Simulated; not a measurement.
# S6P2C2, PBE: a self-consistent calculation at fixed positions

Program: an electronic-structure code (development build), plane waves with its own PAW datasets. The cell is a known structure type with other elements put in, then strained and with its atoms displaced. It was generated, and needn't be a real material.

## Input

Lengths are in Å, energies in eV and positions fractional. Keys for the starting density, mixing and convergence are left out.

```yaml
crystal:
  lattice:
    - [-0.048902, 6.471851, -0.116574]
    - [3.727774, -3.340342, 4.318899]
    - [3.584671, 3.284061, -4.236051]
  atoms:
    - { symbol: S, position: [0.48535, 0.315108, 0.304284] }
    - { symbol: S, position: [0.503378, 0.692904, 0.711996] }
    - { symbol: P, position: [0.356992, 0.35942, 0.635839] }
    - { symbol: P, position: [0.691037, 0.68351, 0.321101] }
    - { symbol: C, position: [0.033961, 0.746608, 0.725574] }
    - { symbol: C, position: [0.018635, 0.271297, 0.255489] }
    - { symbol: S, position: [0.461651, 0.233407, 0.770528] }
    - { symbol: S, position: [0.945619, 0.194627, 0.787708] }
    - { symbol: S, position: [0.510254, 0.758601, 0.222284] }
    - { symbol: S, position: [0.004387, 0.785382, 0.247487] }
kpoints:
  mp_grid: { grid: [4, 3, 4], shift: [0.5, 0.0, 0.0] }
magnetization:
  spin_polarized: false
scf:
  occupations: { method: fermi_dirac }
  lower_state_search: "off"
hamiltonian:
  pseudopotentials: { kind: paw }
  xc: pbe
basis:
  ecutwfc: 420
```

## Result

- Free energy: -7406.3329 eV per cell, -740.6333 eV per atom (its zero depends on the PAW datasets)
- Energy extrapolated to zero smearing: -7406.2065 eV per cell
- Valence electrons: 54
- k-points at the start of the run: 24
- Spin: not polarised

Electrons near each atom are the smooth valence density's integral over a sphere (radii in Å: S 1.32, P 1.39, C 1.06). The spheres may overlap, only waves up to 11 Å⁻¹ are summed, and the values aren't ionic charges.

| Atom | Electrons |
|---|---|
| S 1 | 5.92 |
| S 2 | 5.78 |
| P 3 | 6.63 |
| P 4 | 6.70 |
| C 5 | 2.82 |
| C 6 | 2.82 |
| S 7 | 5.43 |
| S 8 | 5.24 |
| S 9 | 5.45 |
| S 10 | 5.97 |

Long-wave Fourier components of the smooth valence density, as its integral over the cell times exp(-iG·r), in electrons:

| h k l | d, Å | Re | Im |
|---|---|---|---|
| 0 1 0 | 5.585 | -4.41 | 0.82 |
| 0 0 1 | 5.464 | -4.60 | -0.51 |
| 1 -1 1 | 5.223 | -6.21 | 0.05 |
| 1 0 0 | 5.046 | -5.93 | -0.18 |
| 1 -1 0 | 4.880 | 11.1 | 0.35 |
| 1 0 1 | 4.809 | 7.80 | -0.14 |
| 0 1 -1 | 4.216 | -3.63 | -1.05 |
| 0 1 1 | 3.655 | 8.09 | 0.37 |
| 1 -2 1 | 3.258 | -0.97 | 0.06 |
| 2 -1 1 | 3.234 | 2.15 | -2.80 |
| 1 -1 2 | 3.190 | -1.52 | 0.08 |
| 1 1 0 | 3.152 | 1.14 | 1.03 |
| 1 0 -1 | 3.127 | -0.36 | 1.15 |
| 1 -2 0 | 3.031 | -2.12 | 0.24 |

This state isn't known to be the ground state.
